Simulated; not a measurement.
# YV2O8K3, r2SCAN: a self-consistent calculation at fixed positions

Program: an electronic-structure code (development build), plane waves with its own PAW datasets. The cell is strained, with displaced atoms. It was generated, and needn't be a real material.

## Input

Lengths are in Å, energies in eV and positions fractional. Keys for the starting density, mixing and convergence are left out.

```yaml
crystal:
  lattice:
    - [5.6733492, -0.00109709, -0.00889457]
    - [-2.83762471, 4.91007234, -0.09058418]
    - [-0.01152356, -0.14216688, 7.64978907]
  atoms:
    - { symbol: "Y", position: [0.99089906, 0.9941926, 0.49878702] }
    - { symbol: V, position: [0.66209173, 0.32814692, 0.74510434] }
    - { symbol: V, position: [0.32964959, 0.66402472, 0.24841663] }
    - { symbol: O, position: [0.68378565, 0.33648544, 0.95171874] }
    - { symbol: O, position: [0.33181839, 0.65931522, 0.04339724] }
    - { symbol: O, position: [0.34731276, 0.17435774, 0.66877755] }
    - { symbol: O, position: [0.82148593, 0.17602779, 0.67579083] }
    - { symbol: O, position: [0.82677094, 0.64617159, 0.6763663] }
    - { symbol: O, position: [0.19320654, 0.3549045, 0.32507404] }
    - { symbol: O, position: [0.18801712, 0.83804813, 0.32888499] }
    - { symbol: O, position: [0.64659136, 0.81166446, 0.32489142] }
    - { symbol: K, position: [0.66343962, 0.32820382, 0.29312078] }
    - { symbol: K, position: [0.33938756, 0.66495484, 0.70540185] }
    - { symbol: K, position: [0.0049121, 0.00052444, 0.00399421] }
kpoints:
  mp_grid: { grid: [4, 4, 3], shift: [0.5, 0.0, 0.5] }
magnetization:
  spin_polarized: false
scf:
  occupations: { method: fermi_dirac, width: 0.0123 }
  lower_state_search: "off"
hamiltonian:
  pseudopotentials: { kind: paw }
  xc: r2scan
total_charge: -2
basis:
  ecutwfc: 500
```

## Result

- Free energy: -18866.5631 eV per cell, -1347.6117 eV per atom (its zero depends on the PAW datasets)
- Energy extrapolated to zero smearing: -18866.5615 eV per cell
- Valence electrons: 114
- k-points at the start of the run: 24
- Spin: not polarised

Electrons near each atom are the smooth valence density's integral over a sphere (radii in Å: Y 1.40, V 1.40, O 0.95, K 1.40). The spheres may overlap, only waves up to 11 Å⁻¹ are summed, and the values aren't ionic charges.

| Atom | Electrons |
|---|---|
| Y 1 | 9.43 |
| V 2 | 16.49 |
| V 3 | 16.37 |
| O 4 | 5.88 |
| O 5 | 5.90 |
| O 6 | 5.92 |
| O 7 | 5.95 |
| O 8 | 5.88 |
| O 9 | 5.89 |
| O 10 | 5.90 |
| O 11 | 5.91 |
| K 12 | 7.93 |
| K 13 | 7.93 |
| K 14 | 7.84 |

Long-wave Fourier components of the smooth valence density, as its integral over the cell times exp(-iG·r), in electrons:

| h k l | d, Å | Re | Im |
|---|---|---|---|
| 0 0 1 | 7.646 | -11.1 | -0.14 |
| 1 -1 0 | 4.913 | -4.28 | -0.03 |
| 1 0 0 | 4.911 | -5.57 | -0.27 |
| 0 1 0 | 4.907 | -5.00 | -0.21 |
| 0 1 -1 | 4.203 | -24.5 | 0.16 |
| 1 0 -1 | 4.173 | 14.6 | -0.55 |
| 1 -1 1 | 4.164 | 11.8 | -0.22 |
| 1 -1 -1 | 4.103 | -24.1 | 1.76 |
| 1 0 1 | 4.092 | -23.5 | 0.22 |
| 0 1 1 | 4.060 | 12.2 | 0.04 |
| 0 0 2 | 3.823 | -25.7 | -0.78 |
| 0 1 -2 | 3.073 | 16.7 | 0.29 |
| 1 0 -2 | 3.049 | 19.9 | 0.26 |
| 1 -1 2 | 3.041 | 18.6 | 0.29 |

This state isn't known to be the ground state.
